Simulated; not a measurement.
# Ge2O8Cd2Li4, a composed functional: a self-consistent calculation at fixed positions

Program: an electronic-structure code (development build), plane waves with its own PAW datasets. The cell is disordered. It was generated, and needn't be a real material.

## Input

Lengths are in Å, energies in eV and positions fractional. Keys for the starting density, mixing and convergence are left out.

```yaml
crystal:
  lattice:
    - [5.387404, 0.083891, 0.12833]
    - [1.325307, 5.796702, 0.554431]
    - [0.291389, -0.891658, 6.436068]
  atoms:
    - { symbol: Ge, position: [0.058811, 0.911607, 0.445275] }
    - { symbol: Ge, position: [0.193558, 0.822221, 0.816038] }
    - { symbol: O, position: [0.11227, 0.401305, 0.775615] }
    - { symbol: O, position: [0.864531, 0.673175, 0.297889] }
    - { symbol: O, position: [0.713493, 0.148404, 0.358901] }
    - { symbol: O, position: [0.161576, 0.447126, 0.280041] }
    - { symbol: O, position: [0.344361, 0.679753, 0.230276] }
    - { symbol: O, position: [0.945652, 0.187275, 0.874889] }
    - { symbol: Cd, position: [0.54846, 0.882098, 0.533045] }
    - { symbol: Cd, position: [0.366833, 0.069645, 0.158166] }
    - { symbol: Li, position: [0.821358, 0.428067, 0.544031] }
    - { symbol: Li, position: [0.528599, 0.252233, 0.803431] }
    - { symbol: Li, position: [0.735438, 0.760132, 0.903379] }
    - { symbol: Li, position: [0.704464, 0.411682, 0.134567] }
    - { symbol: O, position: [0.085333, 0.644542, 0.07582] }
    - { symbol: O, position: [0.294508, 0.331416, 0.516153] }
kpoints:
  mp_grid: { grid: [4, 3, 3], shift: [0.5, 0.0, 0.0] }
magnetization:
  spin_polarized: false
scf:
  occupations: { method: fermi_dirac }
  lower_state_search: "off"
hamiltonian:
  pseudopotentials: { kind: paw }
  xc: { exchange: { slater: 0.38, rpw86: 0.62 }, correlation: pbe }
basis:
  ecutwfc: 420
```

## Result

- Free energy: -30264.9385 eV per cell, -1891.5587 eV per atom (its zero depends on the PAW datasets)
- Energy extrapolated to zero smearing: -30264.8179 eV per cell
- Valence electrons: 128
- k-points at the start of the run: 18
- Spin: not polarised

Electrons near each atom are the smooth valence density's integral over a sphere (radii in Å: Ge 1.40, O 0.95, Cd 1.40, Li 1.40). The spheres may overlap, only waves up to 11 Å⁻¹ are summed, and the values aren't ionic charges.

| Atom | Electrons |
|---|---|
| Ge 1 | 12.87 |
| Ge 2 | 12.79 |
| O 3 | 5.32 |
| O 4 | 5.49 |
| O 5 | 5.50 |
| O 6 | 5.36 |
| O 7 | 5.43 |
| O 8 | 5.39 |
| Cd 9 | 18.87 |
| Cd 10 | 18.71 |
| Li 11 | 2.71 |
| Li 12 | 2.68 |
| Li 13 | 2.68 |
| Li 14 | 2.75 |
| O 15 | 5.44 |
| O 16 | 5.33 |

Long-wave Fourier components of the smooth valence density, as the integral over the cell of the density times exp(-iG·r), in electrons:

| h k l | d, Å | Re | Im |
|---|---|---|---|
| 0 0 1 | 6.482 | -13.8 | -14.8 |
| 0 1 0 | 5.792 | 25.5 | 14.4 |
| 1 0 0 | 5.218 | -0.18 | -25.3 |
| 1 1 0 | 4.449 | -13.9 | -0.82 |
| 0 1 -1 | 4.427 | -7.67 | -6.14 |
| 1 0 1 | 4.224 | 4.42 | -3.41 |
| 0 1 1 | 4.218 | -12.3 | -10.5 |
| 1 0 -1 | 3.922 | 9.25 | -18.2 |
| 1 1 1 | 3.716 | 10.6 | 8.84 |
| 1 1 -1 | 3.622 | -1.10 | -13.8 |
| 1 -1 0 | 3.481 | -20.0 | -6.80 |
| 0 0 2 | 3.241 | -1.79 | 4.20 |
| 1 -1 1 | 3.174 | -19.3 | -12.9 |
| 1 -1 -1 | 2.969 | 4.46 | -13.6 |

This state isn't known to be the ground state.
